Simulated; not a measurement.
# Al2LiPd, a composed functional: a self-consistent calculation at fixed positions

Program: an electronic-structure code (development build), plane waves with its own PAW datasets. The cell is strained, with displaced atoms. It was generated, and needn't be a real material.

## Input

Lengths are in Å, energies in eV and positions fractional. Keys for the starting density, mixing and convergence are left out.

```yaml
crystal:
  lattice:
    - [-0.013498, 3.053312, 3.078942]
    - [3.059513, -0.013545, 3.07899]
    - [3.03545, 3.029297, 0.010517]
  atoms:
    - { symbol: Al, position: [0.249055, 0.263222, 0.214304] }
    - { symbol: Al, position: [0.751683, 0.748691, 0.738338] }
    - { symbol: Li, position: [0.021055, 0.966725, 0.01087] }
    - { symbol: Pd, position: [0.488182, 0.511288, 0.501117] }
kpoints:
  mp_grid: { grid: [3, 3, 3], shift: [0, 0, 0] }
magnetization:
  spin_polarized: false
scf:
  occupations: { method: gaussian, width: 0.0417 }
hamiltonian:
  pseudopotentials: { kind: paw }
  xc:
    exchange: pbe
    correlation: pbe
    exx: { coeff: 0.202, omega: 0.151 }
basis:
  ecutwfc: 420
```

## Result

The hybrid ran on the mesh above. Its free energy and density were then corrected to a 5×5×5 mesh, by adding the change that a PBE run showed between the two meshes.

- Free energy: -8257.8082 eV per cell, -2064.4521 eV per atom (its zero depends on the PAW datasets)
- Valence electrons: 27
- k-points at the start of the run: 14
- Spin: not polarised

Electrons near each atom are the smooth valence density's integral over a sphere (radii in Å: Al 1.40, Li 1.40, Pd 1.40). The spheres may overlap, only waves up to 11 Å⁻¹ are summed, and the values aren't ionic charges.

| Atom | Electrons |
|---|---|
| Al 1 | 2.16 |
| Al 2 | 2.15 |
| Li 3 | 3.11 |
| Pd 4 | 17.57 |

Long-wave Fourier components of the smooth valence density, as its integral over the cell times exp(-iG·r), in electrons:

| h k l | d, Å | Re | Im |
|---|---|---|---|
| 0 1 0 | 3.546 | -11.2 | 1.39 |
| 1 0 0 | 3.546 | -11.0 | -1.27 |
| 1 1 1 | 3.525 | -11.1 | 0.06 |
| 0 0 1 | 3.509 | -10.8 | -0.02 |
| 1 1 0 | 3.074 | 12.7 | 0.24 |
| 0 1 1 | 3.054 | 12.6 | -0.79 |
| 1 0 1 | 3.048 | 12.6 | 0.23 |
| 1 -1 0 | 2.171 | 9.42 | 0.67 |
| 1 2 1 | 2.170 | 9.52 | -0.28 |
| 2 1 1 | 2.168 | 9.56 | 0.38 |
| 1 0 -1 | 2.163 | 9.45 | 0.58 |
| 0 1 -1 | 2.160 | 9.48 | -0.08 |
| 1 1 2 | 2.144 | 9.42 | -0.22 |
| 1 2 0 | 1.853 | -5.08 | 0.82 |

This state isn't known to be the ground state.
